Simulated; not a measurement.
# MnPtZn, PBE: a self-consistent calculation at fixed positions

Program: an electronic-structure code (development build), plane waves with its own PAW datasets. The cell is a known structure type with other elements put in, then strained and with its atoms displaced. It was generated, and needn't be a real material.

## Input

Lengths are in Å, energies in eV and positions fractional. Keys for the starting density, mixing and convergence are left out.

```yaml
crystal:
  lattice:
    - [-0.024485, 2.815875, 2.824738]
    - [2.859979, -0.035091, 2.835344]
    - [2.811031, 2.777533, 0.013857]
  atoms:
    - { symbol: Mn, position: [0.252412, 0.254622, 0.237688] }
    - { symbol: Pt, position: [0.517526, 0.508023, 0.470392] }
    - { symbol: Zn, position: [0.993798, 0.988379, 0.977965] }
kpoints:
  mp_grid: { grid: [6, 5, 6], shift: [0.0, 0.0, 0.0] }
magnetization:
  spin_polarized: false
scf:
  occupations: { method: fermi_dirac }
  lower_state_search: "off"
hamiltonian:
  pseudopotentials: { kind: paw }
  xc: pbe
basis:
  ecutwfc: 420
```

## Result

- Free energy: -19740.0089 eV per cell, -6580.0030 eV per atom (its zero depends on the PAW datasets)
- Energy extrapolated to zero smearing: -19739.9364 eV per cell
- Valence electrons: 45
- k-points at the start of the run: 92
- Spin: not polarised

Electrons near each atom are the smooth valence density's integral over a sphere (radii in Å: Mn 1.40, Pt 1.40, Zn 1.40). The spheres may overlap, only waves up to 11 Å⁻¹ are summed, and the values aren't ionic charges.

| Atom | Electrons |
|---|---|
| Mn 1 | 15.06 |
| Pt 2 | 17.09 |
| Zn 3 | 11.56 |

Long-wave Fourier components of the smooth valence density, as its integral over the cell times exp(-iG·r), in electrons:

| h k l | d, Å | Re | Im |
|---|---|---|---|
| 0 1 0 | 3.302 | -3.20 | -9.73 |
| 1 0 0 | 3.286 | -2.95 | -9.31 |
| 1 1 1 | 3.248 | -3.41 | 12.8 |
| 0 0 1 | 3.227 | -1.81 | -11.7 |
| 0 1 1 | 2.847 | 8.08 | 2.63 |
| 1 1 0 | 2.823 | 8.09 | -0.28 |
| 1 0 1 | 2.813 | 8.10 | 1.58 |
| 1 -1 0 | 2.028 | 20.5 | -0.50 |
| 1 2 1 | 2.013 | 20.0 | 1.91 |
| 1 0 -1 | 1.996 | 19.8 | -3.16 |
| 2 1 1 | 1.994 | 19.8 | 1.41 |
| 0 1 -1 | 1.992 | 19.8 | -2.68 |
| 1 1 2 | 1.976 | 19.2 | 4.51 |
| 0 2 1 | 1.730 | 0.53 | 7.44 |

This state isn't known to be the ground state.
